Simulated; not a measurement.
# FeKS2Se8, r2SCAN: a self-consistent calculation at fixed positions

Program: an electronic-structure code (development build), plane waves with its own PAW datasets. The cell is a known structure type with other elements put in, at an estimated volume. It was generated, and needn't be a real material.

## Input

Lengths are in Å, energies in eV and positions fractional. Keys for the starting density, mixing and convergence are left out.

```yaml
crystal:
  lattice:
    - [5.11168367, 3.23117059, 0.0]
    - [5.11168367, -3.23117059, 0.0]
    - [0.84379143, 0.0, -9.84238641]
  atoms:
    - { symbol: Fe, position: [0.0, 0.0, 0.0] }
    - { symbol: K, position: [0.0, 0.0, 0.5] }
    - { symbol: S, position: [0.3701, 0.3701, 0.798] }
    - { symbol: S, position: [0.6299, 0.6299, 0.202] }
    - { symbol: Se, position: [0.2371, 0.2371, 0.9374] }
    - { symbol: Se, position: [0.7629, 0.7629, 0.0626] }
    - { symbol: Se, position: [0.3128, 0.3128, 0.6298] }
    - { symbol: Se, position: [0.6872, 0.6872, 0.3702] }
    - { symbol: Se, position: [0.7066, 0.2416, 0.8193] }
    - { symbol: Se, position: [0.7584, 0.2934, 0.1807] }
    - { symbol: Se, position: [0.2934, 0.7584, 0.1807] }
    - { symbol: Se, position: [0.2416, 0.7066, 0.8193] }
kpoints:
  mp_grid: { grid: [4, 4, 2], shift: [0.0, 0.0, 0.5] }
magnetization:
  spin_polarized: false
scf:
  occupations: { method: fermi_dirac }
  lower_state_search: "off"
hamiltonian:
  pseudopotentials: { kind: paw }
  xc: r2scan
basis:
  ecutwfc: 500
```

## Result

- Free energy: -51649.1657 eV per cell, -4304.0971 eV per atom (its zero depends on the PAW datasets)
- Energy extrapolated to zero smearing: -51649.0687 eV per cell
- Valence electrons: 165
- k-points at the start of the run: 10
- Spin: not polarised

Electrons near each atom are the smooth valence density's integral over a sphere (radii in Å: Fe 1.40, K 1.40, S 1.32, Se 1.40). The spheres may overlap, only waves up to 11 Å⁻¹ are summed, and the values aren't ionic charges.

| Atom | Electrons |
|---|---|
| Fe 1 | 15.62 |
| K 2 | 7.79 |
| S 3 | 8.03 |
| S 4 | 8.03 |
| Se 5 | 15.70 |
| Se 6 | 15.70 |
| Se 7 | 15.72 |
| Se 8 | 15.72 |
| Se 9 | 15.64 |
| Se 10 | 15.64 |
| Se 11 | 15.64 |
| Se 12 | 15.64 |

Long-wave Fourier components of the smooth valence density, as its integral over the cell times exp(-iG·r), in electrons:

| h k l | d, Å | Re | Im |
|---|---|---|---|
| 0 0 1 | 9.842 | 43.6 | 0.00 |
| 0 1 0 | 5.457 | 0.48 | 0.00 |
| 1 0 0 | 5.457 | 0.48 | 0.00 |
| 1 1 0 | 5.093 | 25.9 | 0.00 |
| 0 0 2 | 4.921 | -3.91 | 0.00 |
| 0 1 1 | 4.868 | 47.3 | 0.00 |
| 1 0 1 | 4.868 | 47.3 | 0.00 |
| 1 1 1 | 4.690 | -18.9 | 0.00 |
| 0 1 -1 | 4.682 | -22.8 | 0.00 |
| 1 0 -1 | 4.682 | -22.8 | 0.00 |
| 1 1 -1 | 4.373 | 50.8 | 0.00 |
| 0 1 2 | 3.741 | 25.6 | 0.00 |
| 1 0 2 | 3.741 | 25.6 | 0.00 |
| 1 1 2 | 3.700 | -22.5 | 0.00 |

This state isn't known to be the ground state.
